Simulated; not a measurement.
# O6RuBa2Ho, PBE: a self-consistent calculation at fixed positions

Program: an electronic-structure code (development build), plane waves with its own PAW datasets. The cell is a slab in vacuum. It was generated, and needn't be a real material.

## Input

Lengths are in Å, energies in eV and positions fractional. Keys for the starting density, mixing and convergence are left out.

```yaml
crystal:
  lattice:
    - [5.901819, 0.0, 0.0]
    - [-2.863705, 5.119077, 0.0]
    - [0.0, 0.0, 21.56950067]
  atoms:
    - { symbol: O, position: [0.08075, 0.93743, 0.49201143] }
    - { symbol: O, position: [0.231722, 0.199338, 0.39407496] }
    - { symbol: O, position: [0.449664, 0.555651, 0.60592505] }
    - { symbol: O, position: [0.589455, 0.864727, 0.4924948] }
    - { symbol: O, position: [0.086672, 0.434964, 0.51171473] }
    - { symbol: O, position: [0.759253, 0.766947, 0.40380471] }
    - { symbol: Ru, position: [0.912155, 0.057415, 0.4557089] }
    - { symbol: Ba, position: [0.602569, 0.466428, 0.51419954] }
    - { symbol: Ba, position: [0.886917, 0.115663, 0.60470401] }
    - { symbol: Ho, position: [0.281396, 0.755131, 0.56753562] }
kpoints:
  mp_grid: { grid: [4, 4, 1], shift: [0.0, 0.5, 0.0] }
magnetization:
  spin_polarized: false
scf:
  occupations: { method: cold, width: 0.1614 }
  lower_state_search: "off"
hamiltonian:
  pseudopotentials: { kind: paw }
  xc: pbe
efield:
  axis: 3
  dipole_correction: true
basis:
  ecutwfc: 420
```

## Result

- Free energy: -32494.6150 eV per cell, -3249.4615 eV per atom (its zero depends on the PAW datasets)
- Energy extrapolated to zero smearing: -32494.6044 eV per cell
- Valence electrons: 93
- k-points at the start of the run: 8
- Spin: not polarised

Electrons near each atom are the smooth valence density's integral over a sphere (radii in Å: O 0.95, Ru 1.40, Ba 1.40, Ho 1.40). The spheres may overlap, only waves up to 11 Å⁻¹ are summed, and the values aren't ionic charges.

| Atom | Electrons |
|---|---|
| O 1 | 5.79 |
| O 2 | 5.30 |
| O 3 | 5.64 |
| O 4 | 5.71 |
| O 5 | 5.63 |
| O 6 | 5.47 |
| Ru 7 | 16.22 |
| Ba 8 | 7.49 |
| Ba 9 | 7.40 |
| Ho 10 | 19.41 |

Long-wave Fourier components of the smooth valence density, as its integral over the cell times exp(-iG·r), in electrons:

| h k l | d, Å | Re | Im |
|---|---|---|---|
| 0 0 1 | 21.570 | -83.7 | 7.30 |
| 0 0 2 | 10.785 | 59.7 | -11.5 |
| 0 0 3 | 7.190 | -30.5 | 11.3 |
| 0 0 4 | 5.392 | 6.20 | -7.69 |
| 1 0 0 | 5.151 | 7.55 | -6.74 |
| 0 1 0 | 5.119 | 11.5 | 13.7 |
| 1 -1 0 | 5.075 | 10.5 | 22.9 |
| 1 0 1 | 5.010 | -0.43 | 0.25 |
| 1 0 -1 | 5.010 | -14.4 | 11.3 |
| 0 1 1 | 4.981 | -17.2 | -19.1 |
| 0 1 -1 | 4.981 | -4.10 | -6.61 |
| 1 -1 1 | 4.940 | -13.1 | -32.5 |
| 1 -1 -1 | 4.940 | -3.52 | -7.93 |
| 1 0 2 | 4.648 | -6.28 | 6.77 |

This state isn't known to be the ground state.
